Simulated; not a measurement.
# Ru2TbSi2, PBE: a self-consistent calculation at fixed positions

Program: an electronic-structure code (development build), plane waves with its own PAW datasets. The cell is strained, with displaced atoms. It was generated, and needn't be a real material.

## Input

Lengths are in Å, energies in eV and positions fractional. Keys for the starting density, mixing and convergence are left out.

```yaml
crystal:
  lattice:
    - [0.116165, 4.08901, -0.019078]
    - [4.109068, 0.116165, 0.021306]
    - [2.088049, 2.124587, -4.909836]
  atoms:
    - { symbol: Ru, position: [0.772928, 0.222258, 0.475779] }
    - { symbol: Ru, position: [0.204906, 0.743204, 0.526668] }
    - { symbol: Tb, position: [0.959888, 0.904643, 0.097532] }
    - { symbol: Si, position: [0.398219, 0.369929, 0.287146] }
    - { symbol: Si, position: [0.66574, 0.599244, 0.691615] }
kpoints:
  mp_grid: { grid: [5, 5, 4], shift: [0.5, 0.0, 0.5] }
magnetization:
  spin_polarized: false
scf:
  occupations: { method: fermi_dirac }
  lower_state_search: "off"
hamiltonian:
  pseudopotentials: { kind: paw }
  xc: pbe
basis:
  ecutwfc: 420
```

## Result

- Free energy: -22969.2957 eV per cell, -4593.8591 eV per atom (its zero depends on the PAW datasets)
- Energy extrapolated to zero smearing: -22968.8771 eV per cell
- Valence electrons: 59
- k-points at the start of the run: 50
- Spin: not polarised

Electrons near each atom are the smooth valence density's integral over a sphere (radii in Å: Ru 1.40, Tb 1.40, Si 1.40). The spheres may overlap, only waves up to 11 Å⁻¹ are summed, and the values aren't ionic charges.

| Atom | Electrons |
|---|---|
| Ru 1 | 15.87 |
| Ru 2 | 15.81 |
| Tb 3 | 17.03 |
| Si 4 | 4.25 |
| Si 5 | 4.47 |

Long-wave Fourier components of the smooth valence density, as its integral over the cell times exp(-iG·r), in electrons:

| h k l | d, Å | Re | Im |
|---|---|---|---|
| 0 0 1 | 4.911 | -14.9 | -8.79 |
| 0 1 0 | 3.801 | 9.97 | 7.61 |
| 1 0 1 | 3.784 | 9.65 | -4.63 |
| 0 1 1 | 3.772 | 6.97 | -0.95 |
| 1 0 0 | 3.758 | 15.7 | 4.23 |
| 1 1 1 | 2.981 | -5.75 | -0.72 |
| 1 -1 0 | 2.816 | -5.44 | -3.68 |
| 0 1 -1 | 2.572 | 6.25 | 9.74 |
| 1 0 2 | 2.566 | 5.23 | -8.63 |
| 1 1 0 | 2.549 | 22.5 | 10.5 |
| 1 1 2 | 2.547 | 24.6 | -1.02 |
| 0 1 2 | 2.546 | 15.5 | -5.04 |
| 1 0 -1 | 2.542 | 1.69 | 6.88 |
| 1 -1 1 | 2.458 | 20.8 | -8.55 |

This state isn't known to be the ground state.
